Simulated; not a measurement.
# BiKS2, a composed functional: a self-consistent calculation at fixed positions

Program: an electronic-structure code (development build), plane waves with its own PAW datasets. The cell is a known structure type with other elements put in, then strained and with its atoms displaced. It was generated, and needn't be a real material.

## Input

Lengths are in Å, energies in eV and positions fractional. Keys for the starting density, mixing and convergence are left out.

```yaml
crystal:
  lattice:
    - [4.224991, 0.035775, 0.001215]
    - [-2.081513, 3.637351, 0.015331]
    - [-2.099981, 1.233653, 7.589678]
  atoms:
    - { symbol: Bi, position: [0.498518, 0.519728, 0.512144] }
    - { symbol: K, position: [0.916255, 0.006887, 0.957466] }
    - { symbol: S, position: [0.32722, 0.822836, 0.716505] }
    - { symbol: S, position: [0.664153, 0.248649, 0.25642] }
kpoints:
  mp_grid: { grid: [5, 5, 3], shift: [0.5, 0.5, 0.0] }
magnetization:
  spin_polarized: false
scf:
  occupations: { method: fermi_dirac }
  lower_state_search: "off"
hamiltonian:
  pseudopotentials: { kind: paw }
  xc: { exchange: r2scan, correlation: pbe }
basis:
  ecutwfc: 500
```

## Result

- Free energy: -15766.2192 eV per cell, -3941.5548 eV per atom (its zero depends on the PAW datasets)
- Energy extrapolated to zero smearing: -15766.2191 eV per cell
- Valence electrons: 36
- k-points at the start of the run: 38
- Spin: not polarised

Electrons near each atom are the smooth valence density's integral over a sphere (radii in Å: Bi 1.40, K 1.40, S 1.32). The spheres may overlap, only waves up to 11 Å⁻¹ are summed, and the values aren't ionic charges.

| Atom | Electrons |
|---|---|
| Bi 1 | 12.47 |
| K 2 | 7.90 |
| S 3 | 5.35 |
| S 4 | 5.16 |

Long-wave Fourier components of the smooth valence density, as the integral over the cell of the density times exp(-iG·r), in electrons:

| h k l | d, Å | Re | Im |
|---|---|---|---|
| 0 0 1 | 7.585 | -6.79 | 2.88 |
| 0 0 2 | 3.792 | 7.53 | 0.41 |
| 1 0 0 | 3.640 | -7.67 | 2.75 |
| 0 1 0 | 3.604 | -1.70 | 0.58 |
| 1 -1 -1 | 3.588 | -0.70 | 0.33 |
| 1 0 -1 | 3.501 | 9.14 | 2.56 |
| 0 1 1 | 3.489 | 7.76 | 0.43 |
| 1 -1 0 | 3.455 | 7.43 | 2.68 |
| 1 0 1 | 3.099 | 16.9 | 3.67 |
| 1 -1 -2 | 3.066 | 17.6 | 2.79 |
| 0 1 -1 | 3.063 | 17.8 | -3.55 |
| 0 1 2 | 2.862 | -2.79 | 4.28 |
| 1 0 -2 | 2.857 | 0.78 | -1.68 |
| 1 -1 1 | 2.833 | -4.79 | 2.88 |

This state isn't known to be the ground state.
